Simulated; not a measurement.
# Cd2Ag2F8, PBE: a self-consistent calculation at fixed positions

Program: an electronic-structure code (development build), plane waves with its own PAW datasets. The cell is a known structure type with other elements put in, then strained and with its atoms displaced. It was generated, and needn't be a real material.

## Input

Lengths are in Å, energies in eV and positions fractional. Keys for the starting density, mixing and convergence are left out.

```yaml
crystal:
  lattice:
    - [0.013669, 5.390479, -0.016068]
    - [5.504492, 0.013669, -0.055415]
    - [2.812748, 2.717636, -5.516001]
  atoms:
    - { symbol: Cd, position: [0.262639, 0.237293, 0.49209] }
    - { symbol: Cd, position: [0.768643, 0.739392, 0.536153] }
    - { symbol: Ag, position: [0.535915, 0.042129, 0.982684] }
    - { symbol: Ag, position: [0.974128, 0.484179, 0.988838] }
    - { symbol: F, position: [0.777272, 0.285674, 0.757182] }
    - { symbol: F, position: [0.304309, 0.424717, 0.755888] }
    - { symbol: F, position: [0.425682, 0.975481, 0.770459] }
    - { symbol: F, position: [0.924891, 0.833168, 0.743471] }
    - { symbol: F, position: [0.687523, 0.563431, 0.263554] }
    - { symbol: F, position: [0.181165, 0.70987, 0.25039] }
    - { symbol: F, position: [0.043311, 0.161488, 0.280288] }
    - { symbol: F, position: [0.538663, 0.040637, 0.292927] }
kpoints:
  mp_grid: { grid: [4, 4, 4], shift: [0.0, 0.0, 0.0] }
magnetization:
  spin_polarized: false
scf:
  occupations: { method: fermi_dirac }
  lower_state_search: "off"
hamiltonian:
  pseudopotentials: { kind: paw }
  xc: pbe
basis:
  ecutwfc: 420
```

## Result

- Free energy: -38149.7242 eV per cell, -3179.1437 eV per atom (its zero depends on the PAW datasets)
- Energy extrapolated to zero smearing: -38149.6167 eV per cell
- Valence electrons: 134
- k-points at the start of the run: 36
- Spin: not polarised

Electrons near each atom are the smooth valence density's integral over a sphere (radii in Å: Cd 1.40, Ag 1.40, F 0.96). The spheres may overlap, only waves up to 11 Å⁻¹ are summed, and the values aren't ionic charges.

| Atom | Electrons |
|---|---|
| Cd 1 | 18.47 |
| Cd 2 | 18.51 |
| Ag 3 | 19.45 |
| Ag 4 | 18.18 |
| F 5 | 7.09 |
| F 6 | 6.70 |
| F 7 | 6.71 |
| F 8 | 6.73 |
| F 9 | 6.66 |
| F 10 | 6.65 |
| F 11 | 6.68 |
| F 12 | 6.69 |

Long-wave Fourier components of the smooth valence density, as its integral over the cell times exp(-iG·r), in electrons:

| h k l | d, Å | Re | Im |
|---|---|---|---|
| 0 0 1 | 5.479 | -3.87 | 6.07 |
| 0 1 1 | 4.958 | -1.89 | -3.76 |
| 0 1 0 | 4.880 | 4.14 | -6.62 |
| 1 0 1 | 4.848 | -5.99 | 4.07 |
| 1 0 0 | 4.826 | 0.05 | 6.15 |
| 1 1 1 | 3.861 | -7.91 | -3.61 |
| 1 -1 0 | 3.841 | -4.22 | -9.36 |
| 1 1 2 | 3.183 | -49.7 | -0.11 |
| 1 -1 -1 | 3.160 | -53.9 | 2.10 |
| 1 -1 1 | 3.131 | -52.5 | 3.88 |
| 1 1 0 | 3.129 | -50.3 | 4.38 |
| 0 1 2 | 3.072 | 7.99 | -0.46 |
| 1 0 2 | 3.032 | 7.10 | -1.13 |
| 0 1 -1 | 3.016 | -2.38 | -4.19 |

This state isn't known to be the ground state.
